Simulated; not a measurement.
# Cd4Zr2S6, a composed functional +U: a self-consistent calculation at fixed positions

Program: an electronic-structure code (development build), plane waves with its own PAW datasets. The cell is a known structure type with other elements put in, then strained and with its atoms displaced. It was generated, and needn't be a real material.

## Input

Lengths are in Å, energies in eV and positions fractional. Keys for the starting density, mixing and convergence are left out.

```yaml
crystal:
  lattice:
    - [7.938719, -0.037508, -0.131929]
    - [-0.01784, 3.814084, 0.037625]
    - [-1.510625, 0.108147, 10.100206]
  atoms:
    - { symbol: Cd, position: [0.065952, 0.248207, 0.662788] }
    - { symbol: Cd, position: [0.941668, 0.746783, 0.341707] }
    - { symbol: Cd, position: [0.769491, 0.231517, 0.013807] }
    - { symbol: Cd, position: [0.239124, 0.771254, 0.985961] }
    - { symbol: Zr, position: [0.427168, 0.221835, 0.337389] }
    - { symbol: Zr, position: [0.601327, 0.720678, 0.665041] }
    - { symbol: S, position: [0.121215, 0.267843, 0.185368] }
    - { symbol: S, position: [0.870923, 0.767067, 0.808385] }
    - { symbol: S, position: [0.470268, 0.265958, 0.782399] }
    - { symbol: S, position: [0.556995, 0.76768, 0.211857] }
    - { symbol: S, position: [0.685455, 0.26304, 0.505552] }
    - { symbol: S, position: [0.314817, 0.772695, 0.482768] }
kpoints:
  mp_grid: { grid: [3, 5, 2], shift: [0.0, 0.0, 0.0] }
magnetization:
  spin_polarized: false
scf:
  occupations: { method: cold, width: 0.0706 }
  lower_state_search: "off"
hamiltonian:
  pseudopotentials: { kind: paw }
  xc: { exchange: { pbe: 0.66, slater: 0.34 }, correlation: pbe }
  hubbard:
    projectors: all-electron-ortho-atomic
    sites: [{ species: Zr, l: d, u_eff: 4.36 }]
basis:
  ecutwfc: 420
```

## Result

- Free energy: -46333.3186 eV per cell, -3861.1099 eV per atom (its zero depends on the PAW datasets)
- Energy extrapolated to zero smearing: -46333.3168 eV per cell
- Valence electrons: 140
- k-points at the start of the run: 16
- Spin: not polarised

Electrons near each atom are the smooth valence density's integral over a sphere (radii in Å: Cd 1.40, Zr 1.40, S 1.32). The spheres may overlap, only waves up to 11 Å⁻¹ are summed, and the values aren't ionic charges.

| Atom | Electrons |
|---|---|
| Cd 1 | 18.50 |
| Cd 2 | 18.48 |
| Cd 3 | 18.46 |
| Cd 4 | 18.47 |
| Zr 5 | 9.88 |
| Zr 6 | 9.94 |
| S 7 | 5.15 |
| S 8 | 5.28 |
| S 9 | 5.33 |
| S 10 | 5.29 |
| S 11 | 5.44 |
| S 12 | 5.37 |

Eigenvalues of the Hubbard occupation matrices (for one spin):

- Zr 5 4d: 0.15 0.16 0.18 0.35 0.37
- Zr 6 4d: 0.15 0.17 0.22 0.34 0.38

Long-wave Fourier components of the smooth valence density, as its integral over the cell times exp(-iG·r), in electrons:

| h k l | d, Å | Re | Im |
|---|---|---|---|
| 0 0 1 | 10.072 | 1.90 | 0.14 |
| 1 0 0 | 7.832 | 13.3 | 1.72 |
| 1 0 -1 | 6.742 | -2.34 | -0.76 |
| 1 0 1 | 5.743 | 0.17 | -0.03 |
| 0 0 2 | 5.036 | 4.82 | 0.70 |
| 1 0 -2 | 4.593 | -3.58 | -0.33 |
| 1 0 2 | 3.951 | -4.13 | -1.44 |
| 2 0 0 | 3.916 | -0.46 | -1.77 |
| 2 0 -1 | 3.871 | -58.7 | 4.28 |
| 0 1 0 | 3.813 | 3.88 | -0.05 |
| 0 1 1 | 3.590 | 15.5 | -2.09 |
| 0 1 -1 | 3.543 | -8.39 | 1.60 |
| 2 0 1 | 3.463 | -18.2 | -0.15 |
| 1 -1 0 | 3.437 | -10.6 | -1.82 |

This state isn't known to be the ground state.
